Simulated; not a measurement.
# SnH6K2O6, r2SCAN: a self-consistent calculation at fixed positions

Program: an electronic-structure code (development build), plane waves with its own PAW datasets. The cell is strained, with displaced atoms. It was generated, and needn't be a real material.

## Input

Lengths are in Å, energies in eV and positions fractional. Keys for the starting density, mixing and convergence are left out.

```yaml
crystal:
  lattice:
    - [3.259539, 2.03495, 4.264189]
    - [-3.286929, 2.090568, 4.260574]
    - [0.034472, -3.79189, 4.114878]
  atoms:
    - { symbol: Sn, position: [0.00042, 0.997593, 0.990337] }
    - { symbol: H, position: [0.229204, 0.360888, 0.804243] }
    - { symbol: H, position: [0.796258, 0.23502, 0.353985] }
    - { symbol: H, position: [0.363522, 0.7915, 0.234197] }
    - { symbol: H, position: [0.767634, 0.650119, 0.198756] }
    - { symbol: H, position: [0.197988, 0.762491, 0.645383] }
    - { symbol: H, position: [0.625749, 0.209471, 0.767905] }
    - { symbol: K, position: [0.284467, 0.288525, 0.286638] }
    - { symbol: K, position: [0.719604, 0.717026, 0.709982] }
    - { symbol: O, position: [0.289173, 0.184058, 0.807054] }
    - { symbol: O, position: [0.793303, 0.301378, 0.18219] }
    - { symbol: O, position: [0.177816, 0.80215, 0.284662] }
    - { symbol: O, position: [0.700271, 0.827225, 0.200473] }
    - { symbol: O, position: [0.20875, 0.700418, 0.822626] }
    - { symbol: O, position: [0.82527, 0.197391, 0.698986] }
kpoints:
  mp_grid: { grid: [4, 4, 4], shift: [0.0, 0.0, 0.0] }
magnetization:
  spin_polarized: false
scf:
  occupations: { method: tetrahedron }
  lower_state_search: "off"
hamiltonian:
  pseudopotentials: { kind: paw }
  xc: r2scan
basis:
  ecutwfc: 500
```

## Result

- Free energy: -12636.4521 eV per cell, -842.4301 eV per atom (its zero depends on the PAW datasets)
- Valence electrons: 74
- k-points at the start of the run: 36
- Spin: not polarised

Electrons near each atom are the smooth valence density's integral over a sphere (radii in Å: Sn 1.40, H 0.66, K 1.40, O 0.95). The spheres may overlap, only waves up to 11 Å⁻¹ are summed, and the values aren't ionic charges.

| Atom | Electrons |
|---|---|
| Sn 1 | 12.66 |
| H 2 | 1.10 |
| H 3 | 1.18 |
| H 4 | 0.98 |
| H 5 | 1.09 |
| H 6 | 1.07 |
| H 7 | 0.82 |
| K 8 | 7.84 |
| K 9 | 7.84 |
| O 10 | 5.89 |
| O 11 | 5.91 |
| O 12 | 5.87 |
| O 13 | 5.88 |
| O 14 | 5.91 |
| O 15 | 5.81 |

Long-wave Fourier components of the smooth valence density, as its integral over the cell times exp(-iG·r), in electrons:

| h k l | d, Å | Re | Im |
|---|---|---|---|
| 0 1 0 | 5.283 | 12.6 | 0.08 |
| 1 0 0 | 5.226 | 12.7 | -0.17 |
| 0 0 1 | 5.205 | 12.9 | 0.25 |
| 1 1 0 | 4.405 | 8.23 | 0.39 |
| 1 1 1 | 4.209 | 10.2 | 0.54 |
| 1 0 1 | 4.203 | 8.15 | 0.01 |
| 0 1 1 | 4.165 | 8.16 | 0.83 |
| 0 1 -1 | 3.375 | 9.10 | -0.07 |
| 1 0 -1 | 3.325 | 8.52 | -1.85 |
| 1 -1 0 | 3.273 | 9.11 | 0.46 |
| 1 1 -1 | 2.881 | 6.45 | -0.13 |
| 1 2 1 | 2.796 | 4.57 | 1.55 |
| 1 -1 1 | 2.790 | 5.41 | 0.56 |
| 2 1 1 | 2.790 | 5.11 | -0.22 |

This state isn't known to be the ground state.
